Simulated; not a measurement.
# Ba2CoWO6, HSE06: a self-consistent calculation at fixed positions

Program: an electronic-structure code (development build), plane waves with its own PAW datasets. The cell is a known structure type with other elements put in, at an estimated volume. It was generated, and needn't be a real material.

## Input

Lengths are in Å, energies in eV and positions fractional. Keys for the starting density, mixing and convergence are left out.

```yaml
crystal:
  lattice:
    - [0.0, 3.956558, 3.956558]
    - [3.956558, 0.0, 3.956558]
    - [3.956558, 3.956558, 0.0]
  atoms:
    - { symbol: Ba, position: [0.25, 0.25, 0.25] }
    - { symbol: Ba, position: [0.75, 0.75, 0.75] }
    - { symbol: Co, position: [0.0, 0.0, 0.0] }
    - { symbol: W, position: [0.5, 0.5, 0.5] }
    - { symbol: O, position: [0.73797, 0.26203, 0.26203] }
    - { symbol: O, position: [0.26203, 0.73797, 0.26203] }
    - { symbol: O, position: [0.26203, 0.73797, 0.73797] }
    - { symbol: O, position: [0.73797, 0.26203, 0.73797] }
    - { symbol: O, position: [0.26203, 0.26203, 0.73797] }
    - { symbol: O, position: [0.73797, 0.73797, 0.26203] }
kpoints:
  mp_grid: { grid: [2, 2, 2], shift: [0, 0, 0] }
magnetization:
  spin_polarized: false
scf:
  occupations: { method: fermi_dirac, width: 0.0248 }
hamiltonian:
  pseudopotentials: { kind: paw }
  xc: hse06
basis:
  ecutwfc: 420
```

## Result

The hybrid ran on the mesh above. Its free energy and density were then corrected to a 4×4×4 mesh, by adding the change that a PBE run showed between the two meshes.

- Free energy: -30828.8549 eV per cell, -3082.8855 eV per atom (its zero depends on the PAW datasets)
- Valence electrons: 87
- k-points at the start of the run: 3
- Spin: not polarised

Electrons near each atom are the smooth valence density's integral over a sphere (radii in Å: Ba 1.40, Co 1.39, W 1.40, O 0.95). The spheres may overlap, only waves up to 11 Å⁻¹ are summed, and the values aren't ionic charges.

| Atom | Electrons |
|---|---|
| Ba 1 | 7.44 |
| Ba 2 | 7.44 |
| Co 3 | 16.69 |
| W 4 | 13.92 |
| O 5 | 5.82 |
| O 6 | 5.82 |
| O 7 | 5.82 |
| O 8 | 5.82 |
| O 9 | 5.82 |
| O 10 | 5.82 |

Long-wave Fourier components of the smooth valence density, as its integral over the cell times exp(-iG·r), in electrons:

| h k l | d, Å | Re | Im |
|---|---|---|---|
| 0 0 1 | 4.569 | 2.16 | 0.00 |
| 0 1 0 | 4.569 | 2.16 | 0.00 |
| 1 0 0 | 4.569 | 2.16 | 0.00 |
| 1 1 1 | 4.569 | 2.16 | 0.00 |
| 0 1 1 | 3.957 | 23.1 | 0.00 |
| 1 0 1 | 3.957 | 23.1 | 0.00 |
| 1 1 0 | 3.957 | 23.1 | 0.00 |
| 1 2 1 | 2.798 | 16.1 | 0.00 |
| 2 1 1 | 2.798 | 16.1 | 0.00 |
| 0 1 -1 | 2.798 | 16.1 | 0.00 |
| 1 0 -1 | 2.798 | 16.1 | 0.00 |
| 1 1 2 | 2.798 | 16.1 | 0.00 |
| 1 -1 0 | 2.798 | 16.1 | 0.00 |
| 1 1 -1 | 2.386 | 6.30 | 0.00 |

This state isn't known to be the ground state.
